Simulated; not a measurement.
# Hg6Sb2Se8, r2SCAN: a self-consistent calculation at fixed positions

Program: an electronic-structure code (development build), plane waves with its own PAW datasets. The cell is a slab in vacuum. It was generated, and needn't be a real material.

## Input

Lengths are in Å, energies in eV and positions fractional. Keys for the starting density, mixing and convergence are left out.

```yaml
crystal:
  lattice:
    - [5.926938, 0.0, 0.0]
    - [3.346481, -10.295733, 0.0]
    - [0.0, 0.0, 19.419461]
  atoms:
    - { symbol: Hg, position: [0.341592, 0.317475, 0.114818] }
    - { symbol: Hg, position: [0.100361, 0.790372, 0.28679] }
    - { symbol: Sb, position: [0.942163, 0.089391, 0.035066] }
    - { symbol: Sb, position: [0.722288, 0.559331, 0.197139] }
    - { symbol: Se, position: [0.480501, 0.516654, 0.092745] }
    - { symbol: Se, position: [0.251382, 0.981101, 0.25935] }
    - { symbol: Se, position: [0.30933, 0.897145, 0.05733] }
    - { symbol: Se, position: [0.077442, 0.355056, 0.22421] }
    - { symbol: Se, position: [0.108653, 0.293889, 0.014148] }
    - { symbol: Se, position: [0.8731, 0.767421, 0.17982] }
    - { symbol: Se, position: [0.670612, 0.134656, 0.145654] }
    - { symbol: Se, position: [0.431958, 0.60385, 0.308537] }
    - { symbol: Hg, position: [0.532285, 0.934542, 0.157496] }
    - { symbol: Hg, position: [0.299347, 0.41119, 0.323764] }
    - { symbol: Hg, position: [0.141887, 0.7088, 0.07348] }
    - { symbol: Hg, position: [0.914446, 0.176873, 0.243177] }
kpoints:
  mp_grid: { grid: [3, 2, 1], shift: [0.0, 0.0, 0.0] }
magnetization:
  spin_polarized: false
scf:
  occupations: { method: fermi_dirac }
  lower_state_search: "off"
hamiltonian:
  pseudopotentials: { kind: paw }
  xc: r2scan
basis:
  ecutwfc: 500
```

## Result

- Free energy: -139785.4208 eV per cell, -8736.5888 eV per atom (its zero depends on the PAW datasets)
- Energy extrapolated to zero smearing: -139785.3329 eV per cell
- Valence electrons: 278
- k-points at the start of the run: 4
- Spin: not polarised

Electrons near each atom are the smooth valence density's integral over a sphere (radii in Å: Hg 1.40, Sb 1.40, Se 1.40). The spheres may overlap, only waves up to 11 Å⁻¹ are summed, and the values aren't ionic charges.

| Atom | Electrons |
|---|---|
| Hg 1 | 18.85 |
| Hg 2 | 18.75 |
| Sb 3 | 12.98 |
| Sb 4 | 13.05 |
| Se 5 | 15.15 |
| Se 6 | 15.17 |
| Se 7 | 15.17 |
| Se 8 | 15.29 |
| Se 9 | 14.97 |
| Se 10 | 15.37 |
| Se 11 | 15.32 |
| Se 12 | 15.19 |
| Hg 13 | 18.95 |
| Hg 14 | 18.67 |
| Hg 15 | 18.73 |
| Hg 16 | 18.75 |

Long-wave Fourier components of the smooth valence density, as its integral over the cell times exp(-iG·r), in electrons:

| h k l | d, Å | Re | Im |
|---|---|---|---|
| 0 0 1 | 19.419 | 106 | -201 |
| 0 1 0 | 10.296 | -1.14 | -3.65 |
| 0 0 2 | 9.710 | -61.3 | -90.1 |
| 0 1 1 | 9.096 | 20.6 | -4.93 |
| 0 1 -1 | 9.096 | 12.1 | -13.2 |
| 0 1 2 | 7.064 | 3.05 | -28.8 |
| 0 1 -2 | 7.064 | 6.64 | 10.8 |
| 0 0 3 | 6.473 | 1.52 | -1.00 |
| 1 1 0 | 5.749 | 22.0 | 7.96 |
| 1 0 0 | 5.637 | 11.7 | -53.6 |
| 1 1 1 | 5.513 | 8.32 | -16.0 |
| 1 1 -1 | 5.513 | -9.90 | 11.4 |
| 0 1 3 | 5.480 | -12.2 | 5.39 |
| 0 1 -3 | 5.480 | -20.7 | -6.32 |

This state isn't known to be the ground state.
